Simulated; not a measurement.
# SnSe4Cu2Hg, LDA with spin-orbit coupling: a self-consistent calculation at fixed positions

Program: an electronic-structure code (development build), plane waves with its own PAW datasets. The cell is strained, with displaced atoms. It was generated, and needn't be a real material.

## Input

Lengths are in Å, energies in eV and positions fractional. Keys for the starting density, mixing and convergence are left out.

```yaml
crystal:
  lattice:
    - [0.087434, 5.941373, -0.016806]
    - [5.889964, 0.087434, 0.091126]
    - [2.899447, 3.030864, -5.635628]
  atoms:
    - { symbol: Sn, position: [0.521186, 0.521176, 0.984183] }
    - { symbol: Se, position: [0.399534, 0.397252, 0.731334] }
    - { symbol: Se, position: [0.598184, 0.112389, 0.281097] }
    - { symbol: Se, position: [0.865877, 0.884711, 0.720707] }
    - { symbol: Se, position: [0.123396, 0.607073, 0.265845] }
    - { symbol: Cu, position: [0.768424, 0.25267, 0.498032], spin: 1, spin_axis: [0.41272, 0.43143, -0.8022] }
    - { symbol: Cu, position: [0.251079, 0.748008, 0.51243], spin: 1, spin_axis: [0.41272, 0.43143, -0.8022] }
    - { symbol: Hg, position: [0.001648, 0.005464, 3.1e-05] }
kpoints:
  mp_grid: { grid: [4, 4, 3], shift: [0.0, 0.0, 0.5] }
magnetization:
  noncollinear: true
  spin_orbit: true
scf:
  occupations: { method: fermi_dirac }
hamiltonian:
  pseudopotentials: { kind: paw_fr }
  xc: lda
basis:
  ecutwfc: 420
```

## Result

- Free energy: -54090.3496 eV per cell, -6761.2937 eV per atom (its zero depends on the PAW datasets)
- Energy extrapolated to zero smearing: -54090.3402 eV per cell
- Valence electrons: 136
- k-points at the start of the run: 48
- Spin: spinor wavefunctions, with every site's spin moment under 0.01 μB

Electrons near each atom are the smooth valence density's integral over a sphere (radii in Å: Sn 1.40, Se 1.40, Cu 1.40, Hg 1.40). The spheres may overlap, only waves up to 11 Å⁻¹ are summed, and the values aren't ionic charges.

| Atom | Electrons |
|---|---|
| Sn 1 | 12.39 |
| Se 2 | 15.10 |
| Se 3 | 15.05 |
| Se 4 | 15.16 |
| Se 5 | 15.09 |
| Cu 6 | 18.61 |
| Cu 7 | 18.55 |
| Hg 8 | 18.59 |

Long-wave Fourier components of the smooth valence density, as its integral over the cell times exp(-iG·r), in electrons:

| h k l | d, Å | Re | Im |
|---|---|---|---|
| 0 0 1 | 5.671 | -14.5 | 2.27 |
| 0 1 0 | 5.292 | 4.20 | 1.40 |
| 1 0 1 | 5.275 | 2.29 | -2.12 |
| 1 0 0 | 5.248 | 4.19 | 1.67 |
| 0 1 1 | 5.159 | 1.99 | -0.34 |
| 1 1 1 | 4.244 | -6.84 | 1.71 |
| 1 -1 0 | 4.120 | -7.24 | 3.80 |
| 1 1 0 | 3.428 | 52.2 | 41.2 |
| 1 -1 1 | 3.376 | 51.8 | 44.1 |
| 1 1 2 | 3.369 | 53.6 | -50.8 |
| 1 -1 -1 | 3.292 | 53.1 | -46.7 |
| 0 1 -1 | 3.227 | 6.22 | 2.01 |
| 1 0 2 | 3.199 | 6.60 | -2.74 |
| 1 0 -1 | 3.180 | 5.69 | 1.32 |

This state isn't known to be the ground state.
